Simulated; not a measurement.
# Zr4Au2, a composed functional: a self-consistent calculation at fixed positions

Program: an electronic-structure code (development build), plane waves with its own PAW datasets. The cell is a crystal's, with a point defect. It was generated, and needn't be a real material.

## Input

Lengths are in Å, energies in eV and positions fractional. Keys for the starting density, mixing and convergence are left out.

```yaml
crystal:
  lattice:
    - [-1.606127, 1.659666, 5.782981]
    - [3.218034, -0.03596, 0.011288]
    - [-0.071919, 6.174473, 0.10609]
  atoms:
    - { symbol: Zr, position: [0.658242, 0.326396, 0.83415] }
    - { symbol: Au, position: [0.658481, 0.322354, 0.336499] }
    - { symbol: Zr, position: [0.338095, 0.676222, 0.661862] }
    - { symbol: Zr, position: [0.348082, 0.671029, 0.157648] }
    - { symbol: Au, position: [0.003599, 0.992033, 0.99901] }
    - { symbol: Zr, position: [0.001332, 0.987069, 0.495238] }
kpoints:
  mp_grid: { grid: [2, 4, 2], shift: [0, 0, 0] }
magnetization:
  spin_polarized: false
scf:
  occupations: { method: fermi_dirac }
hamiltonian:
  pseudopotentials: { kind: paw }
  xc: { preset: r2scan0, exx: 0.054 }
basis:
  ecutwfc: 500
```

## Result

The hybrid ran on the mesh above. Its free energy and density were then corrected to a 3×6×3 mesh, by adding the change that an r2SCAN run showed between the two meshes.

- Free energy: -43105.9146 eV per cell, -7184.3191 eV per atom (its zero depends on the PAW datasets)
- Valence electrons: 86
- k-points at the start of the run: 12
- Spin: not polarised

Electrons near each atom are the smooth valence density's integral over a sphere (radii in Å: Zr 1.40, Au 1.40). The spheres may overlap, only waves up to 11 Å⁻¹ are summed, and the values aren't ionic charges.

| Atom | Electrons |
|---|---|
| Zr 1 | 10.32 |
| Au 2 | 18.05 |
| Zr 3 | 10.23 |
| Zr 4 | 10.27 |
| Au 5 | 17.99 |
| Zr 6 | 10.20 |

Long-wave Fourier components of the smooth valence density, as its integral over the cell times exp(-iG·r), in electrons:

| h k l | d, Å | Re | Im |
|---|---|---|---|
| 0 0 1 | 5.910 | 3.41 | -5.81 |
| 1 0 0 | 5.759 | 1.24 | 5.40 |
| 1 0 1 | 4.893 | 13.4 | -0.06 |
| 1 0 -1 | 3.633 | 3.09 | -6.12 |
| 0 1 0 | 3.105 | 4.37 | -4.34 |
| 1 -1 0 | 3.092 | 2.97 | -6.41 |
| 1 0 2 | 3.006 | 3.01 | -5.27 |
| 0 0 2 | 2.955 | 4.24 | 5.32 |
| 2 0 1 | 2.946 | 3.09 | 4.01 |
| 2 0 0 | 2.880 | 5.68 | -5.77 |
| 1 -1 1 | 2.861 | 3.58 | 4.52 |
| 0 1 1 | 2.813 | 2.29 | 4.86 |
| 0 1 -1 | 2.689 | 10.9 | 0.85 |
| 1 -1 -1 | 2.633 | 10.8 | 0.31 |

This state isn't known to be the ground state.
